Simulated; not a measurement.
# Ho2Si4C4, PBE: a self-consistent calculation at fixed positions

Program: an electronic-structure code (development build), plane waves with its own PAW datasets. The cell is a known structure type with other elements put in, then strained and with its atoms displaced. It was generated, and needn't be a real material.

## Input

Lengths are in Å, energies in eV and positions fractional. Keys for the starting density, mixing and convergence are left out.

```yaml
crystal:
  lattice:
    - [5.809322, -0.206337, -0.039403]
    - [-0.206337, 5.827901, -0.098146]
    - [-0.026085, -0.064975, 3.968139]
  atoms:
    - { symbol: Ho, position: [0.003548, 0.000465, 0.00354] }
    - { symbol: Ho, position: [0.495349, 0.503856, 0.012265] }
    - { symbol: Si, position: [0.355601, 0.852478, 0.494243] }
    - { symbol: Si, position: [0.138792, 0.366557, 0.494556] }
    - { symbol: Si, position: [0.636262, 0.133493, 0.48914] }
    - { symbol: Si, position: [0.858841, 0.633967, 0.501947] }
    - { symbol: C, position: [0.163943, 0.662194, 0.49249] }
    - { symbol: C, position: [0.337823, 0.167632, 0.497539] }
    - { symbol: C, position: [0.842295, 0.346387, 0.50568] }
    - { symbol: C, position: [0.661193, 0.842543, 0.494988] }
kpoints:
  mp_grid: { grid: [3, 3, 5], shift: [0.5, 0.5, 0.0] }
magnetization:
  spin_polarized: false
scf:
  occupations: { method: fermi_dirac }
  lower_state_search: "off"
hamiltonian:
  pseudopotentials: { kind: paw }
  xc: pbe
basis:
  ecutwfc: 420
```

## Result

- Free energy: -26175.8422 eV per cell, -2617.5842 eV per atom (its zero depends on the PAW datasets)
- Energy extrapolated to zero smearing: -26175.2432 eV per cell
- Valence electrons: 74
- k-points at the start of the run: 23
- Spin: not polarised

Electrons near each atom are the smooth valence density's integral over a sphere (radii in Å: Ho 1.40, Si 1.40, C 1.06). The spheres may overlap, only waves up to 11 Å⁻¹ are summed, and the values aren't ionic charges.

| Atom | Electrons |
|---|---|
| Ho 1 | 19.08 |
| Ho 2 | 19.10 |
| Si 3 | 5.43 |
| Si 4 | 5.29 |
| Si 5 | 5.31 |
| Si 6 | 5.20 |
| C 7 | 4.57 |
| C 8 | 4.28 |
| C 9 | 4.49 |
| C 10 | 4.34 |

Long-wave Fourier components of the smooth valence density, as its integral over the cell times exp(-iG·r), in electrons:

| h k l | d, Å | Re | Im |
|---|---|---|---|
| 0 1 0 | 5.814 | -0.40 | 0.55 |
| 1 0 0 | 5.798 | 0.07 | -1.10 |
| 1 -1 0 | 4.260 | 25.7 | 0.70 |
| 1 1 0 | 3.967 | 25.2 | -0.24 |
| 0 0 1 | 3.966 | 12.3 | -2.04 |
| 0 1 -1 | 3.329 | 0.13 | -0.44 |
| 1 0 -1 | 3.297 | 0.22 | -1.57 |
| 1 0 1 | 3.251 | -0.23 | 0.30 |
| 0 1 1 | 3.226 | 0.45 | 0.90 |
| 1 -1 1 | 2.923 | 31.4 | -0.90 |
| 0 2 0 | 2.907 | 21.9 | -0.49 |
| 2 0 0 | 2.899 | 21.5 | 0.23 |
| 1 -1 -1 | 2.883 | 30.7 | 1.60 |
| 1 1 -1 | 2.853 | 30.2 | 0.89 |

This state isn't known to be the ground state.
